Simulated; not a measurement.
# Ca3NPAl6Pt2, a composed functional: a self-consistent calculation at fixed positions

Program: an electronic-structure code (development build), plane waves with its own PAW datasets. The cell is a stack of two films. It was generated, and needn't be a real material.

## Input

Lengths are in Å, energies in eV and positions fractional. Keys for the starting density, mixing and convergence are left out.

```yaml
crystal:
  lattice:
    - [4.607452, -0.019471, 0.042963]
    - [-0.019471, 4.595642, 0.023174]
    - [0.092463, 0.049874, 10.054116]
  atoms:
    - { symbol: Ca, position: [0.591708, 0.084395, 0.343783] }
    - { symbol: Ca, position: [0.541815, 0.575162, 0.107608] }
    - { symbol: Ca, position: [0.032391, 0.548416, 0.300253] }
    - { symbol: "N", position: [0.599809, 0.599215, 0.3252] }
    - { symbol: P, position: [0.039647, 0.071883, 0.114232] }
    - { symbol: Al, position: [0.722249, 0.586807, 0.525154] }
    - { symbol: Al, position: [0.049341, 0.264922, 0.776213] }
    - { symbol: Al, position: [0.232991, 0.589087, 0.544797] }
    - { symbol: Al, position: [0.003402, 0.864714, 0.808323] }
    - { symbol: Al, position: [0.491208, 0.111499, 0.68149] }
    - { symbol: Al, position: [0.493424, 0.100401, 0.90772] }
    - { symbol: Pt, position: [0.499628, 0.615697, 0.765878] }
    - { symbol: Pt, position: [0.033936, 0.043883, 0.545623] }
kpoints:
  mp_grid: { grid: [4, 4, 2], shift: [0.0, 0.5, 0.5] }
magnetization:
  spin_polarized: false
scf:
  occupations: { method: gaussian, width: 0.0311 }
  lower_state_search: "off"
hamiltonian:
  pseudopotentials: { kind: paw }
  xc: { exchange: { rpbe: 0.36, slater: 0.64 }, correlation: lyp }
basis:
  ecutwfc: 420
```

## Result

- Free energy: -34083.0945 eV per cell, -2621.7765 eV per atom (its zero depends on the PAW datasets)
- Energy extrapolated to zero smearing: -34083.0929 eV per cell
- Valence electrons: 94
- k-points at the start of the run: 16
- Spin: not polarised

Electrons near each atom are the smooth valence density's integral over a sphere (radii in Å: Ca 1.40, N 1.02, P 1.39, Al 1.40, Pt 1.40). The spheres may overlap, only waves up to 11 Å⁻¹ are summed, and the values aren't ionic charges.

| Atom | Electrons |
|---|---|
| Ca 1 | 8.78 |
| Ca 2 | 8.62 |
| Ca 3 | 9.03 |
| N 4 | 4.93 |
| P 5 | 4.30 |
| Al 6 | 2.72 |
| Al 7 | 2.90 |
| Al 8 | 2.88 |
| Al 9 | 2.72 |
| Al 10 | 2.84 |
| Al 11 | 2.33 |
| Pt 12 | 17.36 |
| Pt 13 | 17.33 |

Long-wave Fourier components of the smooth valence density, as its integral over the cell times exp(-iG·r), in electrons:

| h k l | d, Å | Re | Im |
|---|---|---|---|
| 0 0 1 | 10.052 | -17.0 | 2.00 |
| 0 0 2 | 5.026 | -12.1 | -0.18 |
| 1 0 0 | 4.607 | -6.77 | 2.44 |
| 0 1 0 | 4.595 | -3.96 | 7.89 |
| 1 0 1 | 4.218 | -8.17 | -4.93 |
| 0 1 1 | 4.195 | -17.7 | 6.56 |
| 0 1 -1 | 4.163 | -9.05 | 2.82 |
| 1 0 -1 | 4.159 | -20.8 | 6.33 |
| 1 0 2 | 3.428 | 13.8 | -11.4 |
| 0 1 2 | 3.409 | 19.1 | -15.2 |
| 0 1 -2 | 3.374 | 21.6 | -5.77 |
| 1 0 -2 | 3.365 | 23.0 | 5.08 |
| 0 0 3 | 3.351 | -2.18 | -6.36 |
| 1 -1 0 | 3.268 | 19.8 | 9.07 |

This state isn't known to be the ground state.
